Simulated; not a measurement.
# NaBa15O16, r2SCAN: a self-consistent calculation at fixed positions

Program: an electronic-structure code (development build), plane waves with its own PAW datasets. The cell is a crystal's, with a point defect. It was generated, and needn't be a real material.

## Input

Lengths are in Å, energies in eV and positions fractional. Keys for the starting density, mixing and convergence are left out.

```yaml
crystal:
  lattice:
    - [-5.50175603, 5.50175603, 5.50175603]
    - [5.50175603, -5.50175603, 5.50175603]
    - [5.50175603, 5.50175603, -5.50175603]
  atoms:
    - { symbol: Na, position: [0.0, 0.0, 0.0] }
    - { symbol: Ba, position: [0.0, 0.25, 0.75] }
    - { symbol: Ba, position: [0.0, 0.5, 0.5] }
    - { symbol: Ba, position: [0.0, 0.75, 0.25] }
    - { symbol: Ba, position: [0.25, 0.0, 0.75] }
    - { symbol: Ba, position: [0.25, 0.25, 0.5] }
    - { symbol: Ba, position: [0.25, 0.5, 0.25] }
    - { symbol: Ba, position: [0.25, 0.75, 0.0] }
    - { symbol: Ba, position: [0.5, 0.0, 0.5] }
    - { symbol: Ba, position: [0.5, 0.25, 0.25] }
    - { symbol: Ba, position: [0.5, 0.5, 0.0] }
    - { symbol: Ba, position: [0.5, 0.75, 0.75] }
    - { symbol: Ba, position: [0.75, 0.0, 0.25] }
    - { symbol: Ba, position: [0.75, 0.25, 0.0] }
    - { symbol: Ba, position: [0.75, 0.5, 0.75] }
    - { symbol: Ba, position: [0.75, 0.75, 0.5] }
    - { symbol: O, position: [0.5, 0.5, 0.5] }
    - { symbol: O, position: [0.5, 0.75, 0.25] }
    - { symbol: O, position: [0.5, 0.0, 0.0] }
    - { symbol: O, position: [0.5, 0.25, 0.75] }
    - { symbol: O, position: [0.75, 0.5, 0.25] }
    - { symbol: O, position: [0.752939271, 0.752939271, 0.0], spin: 0.1667 }
    - { symbol: O, position: [0.752939271, 0.0, 0.752939271], spin: 0.1667 }
    - { symbol: O, position: [0.75, 0.25, 0.5] }
    - { symbol: O, position: [0.0, 0.5, 0.0] }
    - { symbol: O, position: [0.0, 0.752939271, 0.752939271], spin: 0.1667 }
    - { symbol: O, position: [0.0, 0.0, 0.5] }
    - { symbol: O, position: [0.0, 0.247060729, 0.247060729], spin: 0.1667 }
    - { symbol: O, position: [0.25, 0.5, 0.75] }
    - { symbol: O, position: [0.25, 0.75, 0.5] }
    - { symbol: O, position: [0.247060729, 0.0, 0.247060729], spin: 0.1667 }
    - { symbol: O, position: [0.247060729, 0.247060729, 0.0], spin: 0.1667 }
kpoints:
  mp_grid: { grid: [3, 3, 3], shift: [0.0, 0.0, 0.0] }
magnetization:
  spin_polarized: true
scf:
  occupations: { method: gaussian, width: 0.0415 }
hamiltonian:
  pseudopotentials: { kind: paw }
  xc: r2scan
basis:
  ecutwfc: 500
```

## Result

- Free energy: -100095.3699 eV per cell, -3127.9803 eV per atom (its zero depends on the PAW datasets)
- Energy extrapolated to zero smearing: -100095.3647 eV per cell
- Valence electrons: 255
- k-points at the start of the run: 4
- Spin: collinear

Electrons near each atom are the smooth valence density's integral over a sphere (radii in Å: Na 1.40, Ba 1.40, O 0.95). The spheres may overlap, only waves up to 11 Å⁻¹ are summed, and the values aren't ionic charges. The spin moments are the program's own, from other spheres that don't overlap.

| Atom | Electrons | Spin moment, μB |
|---|---|---|
| Na 1 | 8.20 | 0.00 |
| Ba 2 | 7.41 | 0.00 |
| Ba 3 | 7.42 | 0.00 |
| Ba 4 | 7.41 | 0.00 |
| Ba 5 | 7.41 | 0.00 |
| Ba 6 | 7.41 | 0.00 |
| Ba 7 | 7.41 | 0.00 |
| Ba 8 | 7.41 | 0.00 |
| Ba 9 | 7.42 | 0.00 |
| Ba 10 | 7.41 | 0.00 |
| Ba 11 | 7.42 | 0.00 |
| Ba 12 | 7.41 | 0.00 |
| Ba 13 | 7.41 | 0.00 |
| Ba 14 | 7.41 | 0.00 |
| Ba 15 | 7.41 | 0.00 |
| Ba 16 | 7.41 | 0.00 |
| O 17 | 5.62 | 0.04 |
| O 18 | 5.62 | 0.05 |
| O 19 | 5.62 | 0.04 |
| O 20 | 5.62 | 0.05 |
| O 21 | 5.62 | 0.05 |
| O 22 | 5.59 | 0.08 |
| O 23 | 5.59 | 0.08 |
| O 24 | 5.62 | 0.05 |
| O 25 | 5.62 | 0.04 |
| O 26 | 5.59 | 0.08 |
| O 27 | 5.62 | 0.04 |
| O 28 | 5.59 | 0.08 |
| O 29 | 5.62 | 0.05 |
| O 30 | 5.62 | 0.05 |
| O 31 | 5.59 | 0.08 |
| O 32 | 5.59 | 0.08 |

Long-wave Fourier components of the smooth valence density, as its integral over the cell times exp(-iG·r), in electrons:

| h k l | d, Å | Re | Im |
|---|---|---|---|
| 0 0 1 | 7.781 | 0.70 | 0.00 |
| 0 1 0 | 7.781 | 0.70 | 0.00 |
| 0 1 -1 | 7.781 | 0.70 | 0.00 |
| 1 0 0 | 7.781 | 0.70 | 0.00 |
| 1 0 -1 | 7.781 | 0.70 | 0.00 |
| 1 -1 0 | 7.781 | 0.70 | 0.00 |
| 1 1 -1 | 5.502 | 1.10 | 0.00 |
| 1 -1 1 | 5.502 | 1.10 | 0.00 |
| 1 -1 -1 | 5.502 | 1.10 | 0.00 |
| 0 1 1 | 4.492 | 2.13 | 0.00 |
| 0 1 -2 | 4.492 | 2.13 | 0.00 |
| 0 2 -1 | 4.492 | 2.13 | 0.00 |
| 1 0 1 | 4.492 | 2.13 | 0.00 |
| 1 0 -2 | 4.492 | 2.13 | 0.00 |

This state isn't known to be the ground state.
